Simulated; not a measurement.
# O2Se6Na6P2, PBE: a self-consistent calculation at fixed positions

Program: an electronic-structure code (development build), plane waves with its own PAW datasets. The cell is a known structure type with other elements put in, then strained and with its atoms displaced. It was generated, and needn't be a real material.

## Input

Lengths are in Å, energies in eV and positions fractional. Keys for the starting density, mixing and convergence are left out.

```yaml
crystal:
  lattice:
    - [4.713754, 5.913772, 0.071868]
    - [4.488125, -5.727925, -0.080092]
    - [0.00513, -0.078074, -6.017139]
  atoms:
    - { symbol: O, position: [0.789579, 0.192739, 0.393017] }
    - { symbol: O, position: [0.196195, 0.799801, 0.896311] }
    - { symbol: Se, position: [0.618317, 0.378705, 0.730973] }
    - { symbol: Se, position: [0.375622, 0.625615, 0.226268] }
    - { symbol: Na, position: [0.319558, 0.085554, 0.75125] }
    - { symbol: Na, position: [0.67459, 0.911081, 0.267117] }
    - { symbol: Na, position: [0.913079, 0.681288, 0.757373] }
    - { symbol: Na, position: [0.078034, 0.310791, 0.246479] }
    - { symbol: Se, position: [0.685739, 0.95037, 0.766598] }
    - { symbol: Se, position: [0.30981, 0.047278, 0.27216] }
    - { symbol: Se, position: [0.037608, 0.314836, 0.781965] }
    - { symbol: Se, position: [0.956913, 0.684923, 0.279] }
    - { symbol: P, position: [0.786997, 0.196571, 0.640462] }
    - { symbol: P, position: [0.207385, 0.799341, 0.15877] }
    - { symbol: Na, position: [0.363577, 0.625197, 0.709355] }
    - { symbol: Na, position: [0.637262, 0.365352, 0.211863] }
kpoints:
  mp_grid: { grid: [3, 3, 3], shift: [0.0, 0.0, 0.0] }
magnetization:
  spin_polarized: false
scf:
  occupations: { method: fermi_dirac }
  lower_state_search: "off"
hamiltonian:
  pseudopotentials: { kind: paw }
  xc: pbe
basis:
  ecutwfc: 420
```

## Result

- Free energy: -44388.3045 eV per cell, -2774.2690 eV per atom (its zero depends on the PAW datasets)
- Energy extrapolated to zero smearing: -44388.3045 eV per cell
- Valence electrons: 172
- k-points at the start of the run: 14
- Spin: not polarised

Electrons near each atom are the smooth valence density's integral over a sphere (radii in Å: O 0.95, Se 1.40, Na 1.40, P 1.39). The spheres may overlap, only waves up to 11 Å⁻¹ are summed, and the values aren't ionic charges.

| Atom | Electrons |
|---|---|
| O 1 | 5.96 |
| O 2 | 5.85 |
| Se 3 | 15.33 |
| Se 4 | 15.45 |
| Na 5 | 8.39 |
| Na 6 | 8.41 |
| Na 7 | 8.37 |
| Na 8 | 8.34 |
| Se 9 | 15.55 |
| Se 10 | 15.54 |
| Se 11 | 15.35 |
| Se 12 | 15.40 |
| P 13 | 7.40 |
| P 14 | 7.19 |
| Na 15 | 8.31 |
| Na 16 | 8.36 |

Long-wave Fourier components of the smooth valence density, as its integral over the cell times exp(-iG·r), in electrons:

| h k l | d, Å | Re | Im |
|---|---|---|---|
| 1 0 0 | 7.357 | -2.30 | 0.38 |
| 0 1 0 | 7.079 | -2.02 | 0.29 |
| 0 0 1 | 6.016 | -0.45 | -0.20 |
| 1 -1 0 | 5.816 | -19.7 | -0.25 |
| 1 0 -1 | 4.691 | 19.2 | -9.75 |
| 0 1 1 | 4.625 | 14.8 | 6.25 |
| 1 0 1 | 4.624 | -16.2 | -10.8 |
| 1 1 0 | 4.598 | 0.10 | -0.19 |
| 0 1 -1 | 4.544 | -18.1 | 8.10 |
| 1 -1 -1 | 4.237 | 8.44 | -1.06 |
| 1 -1 1 | 4.128 | -8.37 | 1.32 |
| 2 0 0 | 3.679 | -10.8 | -0.50 |
| 1 1 1 | 3.658 | -1.05 | -3.06 |
| 1 1 -1 | 3.649 | 2.11 | -1.96 |

This state isn't known to be the ground state.
